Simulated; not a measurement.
# Cu2S4H4, a composed functional: a self-consistent calculation at fixed positions

Program: an electronic-structure code (development build), plane waves with its own PAW datasets. The cell is a known structure type with other elements put in, then strained and with its atoms displaced. It was generated, and needn't be a real material.

## Input

Lengths are in Å, energies in eV and positions fractional. Keys for the starting density, mixing and convergence are left out.

```yaml
crystal:
  lattice:
    - [3.450401, -0.036533, 0.014552]
    - [1.790857, -6.117953, 0.015265]
    - [-0.025954, 0.007929, -6.143261]
  atoms:
    - { symbol: Cu, position: [0.150971, 0.6519, 0.725572] }
    - { symbol: Cu, position: [0.835753, 0.354246, 0.287525] }
    - { symbol: S, position: [0.509862, 0.887722, 0.755125] }
    - { symbol: S, position: [0.447481, 0.122563, 0.2652] }
    - { symbol: S, position: [0.800628, 0.412458, 0.798007] }
    - { symbol: S, position: [0.215891, 0.594962, 0.309617] }
    - { symbol: H, position: [0.500988, 0.990404, 0.583964] }
    - { symbol: H, position: [0.478552, 0.00893, 0.091722] }
    - { symbol: H, position: [0.877209, 0.210391, 0.801783] }
    - { symbol: H, position: [0.039513, 0.797046, 0.30135] }
kpoints:
  mp_grid: { grid: [5, 3, 3], shift: [0.0, 0.0, 0.0] }
magnetization:
  spin_polarized: false
scf:
  occupations: { method: gaussian, width: 0.1755 }
  lower_state_search: "off"
hamiltonian:
  pseudopotentials: { kind: paw }
  xc: { exchange: slater, correlation: lda }
basis:
  ecutwfc: 420
```

## Result

- Free energy: -16651.2111 eV per cell, -1665.1211 eV per atom (its zero depends on the PAW datasets)
- Energy extrapolated to zero smearing: -16651.1745 eV per cell
- Valence electrons: 66
- k-points at the start of the run: 23
- Spin: not polarised

Electrons near each atom are the smooth valence density's integral over a sphere (radii in Å: Cu 1.40, S 1.32, H 0.66). The spheres may overlap, only waves up to 11 Å⁻¹ are summed, and the values aren't ionic charges.

| Atom | Electrons |
|---|---|
| Cu 1 | 18.86 |
| Cu 2 | 18.88 |
| S 3 | 5.69 |
| S 4 | 5.69 |
| S 5 | 5.62 |
| S 6 | 5.66 |
| H 7 | 0.87 |
| H 8 | 0.81 |
| H 9 | 0.85 |
| H 10 | 0.83 |

Long-wave Fourier components of the smooth valence density, as its integral over the cell times exp(-iG·r), in electrons:

| h k l | d, Å | Re | Im |
|---|---|---|---|
| 0 0 1 | 6.143 | -7.47 | 0.40 |
| 0 1 0 | 6.099 | -19.8 | 0.35 |
| 0 1 -1 | 4.333 | 29.7 | -1.01 |
| 0 1 1 | 4.323 | -22.2 | -0.42 |
| 1 1 0 | 3.338 | 6.72 | -0.32 |
| 1 0 0 | 3.301 | 12.1 | 0.02 |
| 0 0 2 | 3.071 | -36.9 | 5.84 |
| 0 2 0 | 3.049 | -5.68 | 0.25 |
| 1 1 -1 | 2.944 | 16.7 | -0.56 |
| 1 1 1 | 2.922 | -20.5 | -1.22 |
| 1 0 -1 | 2.917 | -20.3 | -0.41 |
| 1 0 1 | 2.899 | 14.6 | 1.71 |
| 0 1 -2 | 2.746 | 6.56 | 3.18 |
| 0 1 2 | 2.740 | 23.5 | -4.85 |

This state isn't known to be the ground state.
